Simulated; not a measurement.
# N2C4SH2, PBE: a self-consistent calculation at fixed positions

Program: an electronic-structure code (development build), plane waves with its own PAW datasets. The system is an isolated atom, molecule or cluster in a periodic box.

## Input

Lengths are in Å, energies in eV and positions fractional. Keys for the starting density, mixing and convergence are left out.

```yaml
crystal:
  lattice:
    - [11.546182, 0.0, 0.0]
    - [0.0, 11.619991, 0.0]
    - [0.0, 0.0, 11.549104]
  atoms:
    - { symbol: "N", position: [0.398156499, 0.653746115, 0.474754997] }
    - { symbol: C, position: [0.467476184, 0.567284192, 0.437232768] }
    - { symbol: C, position: [0.468451152, 0.469417133, 0.501029569] }
    - { symbol: C, position: [0.404102634, 0.459421979, 0.602084761], spin: -1.0 }
    - { symbol: "N", position: [0.340112945, 0.549916952, 0.637367451] }
    - { symbol: C, position: [0.33708207, 0.647357677, 0.571798001], spin: 1.0 }
    - { symbol: S, position: [0.557324039, 0.346253885, 0.458728263] }
    - { symbol: H, position: [0.516704797, 0.577542845, 0.362632549] }
    - { symbol: H, position: [0.66291793, 0.393644293, 0.47452704] }
kpoints:
  mp_grid: { grid: [1, 1, 1], shift: [0.0, 0.0, 0.0] }
magnetization:
  spin_polarized: true
scf:
  occupations: { method: gaussian, width: 0.0216 }
hamiltonian:
  pseudopotentials: { kind: paw }
  xc: pbe
basis:
  ecutwfc: 420
```

## Result

- Free energy: -2699.0751 eV per cell, -299.8972 eV per atom (its zero depends on the PAW datasets)
- Energy extrapolated to zero smearing: -2699.0751 eV per cell
- Valence electrons: 34
- k-points at the start of the run: 1
- Spin: collinear
- Total spin moment of the cell: about 0.0 μB

Electrons near each atom are the smooth valence density's integral over a sphere (radii in Å: N 1.02, C 1.06, S 1.32, H 0.66). The spheres may overlap, only waves up to 11 Å⁻¹ are summed, and the values aren't ionic charges. The spin moments are the program's own, from other spheres that don't overlap.

| Atom | Electrons | Spin moment, μB |
|---|---|---|
| N 1 | 5.43 | 0.04 |
| C 2 | 4.88 | 0.01 |
| C 3 | 4.66 | -0.04 |
| C 4 | 4.40 | -0.20 |
| N 5 | 5.35 | -0.04 |
| C 6 | 4.52 | 0.21 |
| S 7 | 5.61 | 0.00 |
| H 8 | 0.93 | -0.01 |
| H 9 | 0.75 | 0.00 |

Long-wave Fourier components of the smooth valence density, as its integral over the cell times exp(-iG·r), in electrons:

| h k l | d, Å | Re | Im |
|---|---|---|---|
| 0 1 0 | 11.620 | -25.4 | 3.61 |
| 0 0 1 | 11.549 | -28.8 | 3.21 |
| 1 0 0 | 11.546 | -25.9 | -11.2 |
| 0 1 1 | 8.191 | 19.6 | -6.25 |
| 0 1 -1 | 8.191 | 22.7 | 0.54 |
| 1 1 0 | 8.190 | 27.2 | 7.59 |
| 1 -1 0 | 8.190 | 11.7 | 10.4 |
| 1 0 1 | 8.165 | 28.0 | 8.09 |
| 1 0 -1 | 8.165 | 16.7 | 9.23 |
| 1 1 1 | 6.681 | -27.6 | -3.87 |
| 1 1 -1 | 6.681 | -19.0 | -7.55 |
| 1 -1 1 | 6.681 | -15.0 | -7.48 |
| 1 -1 -1 | 6.681 | -4.57 | -8.20 |
| 0 2 0 | 5.810 | 8.32 | -4.96 |

This state isn't known to be the ground state.
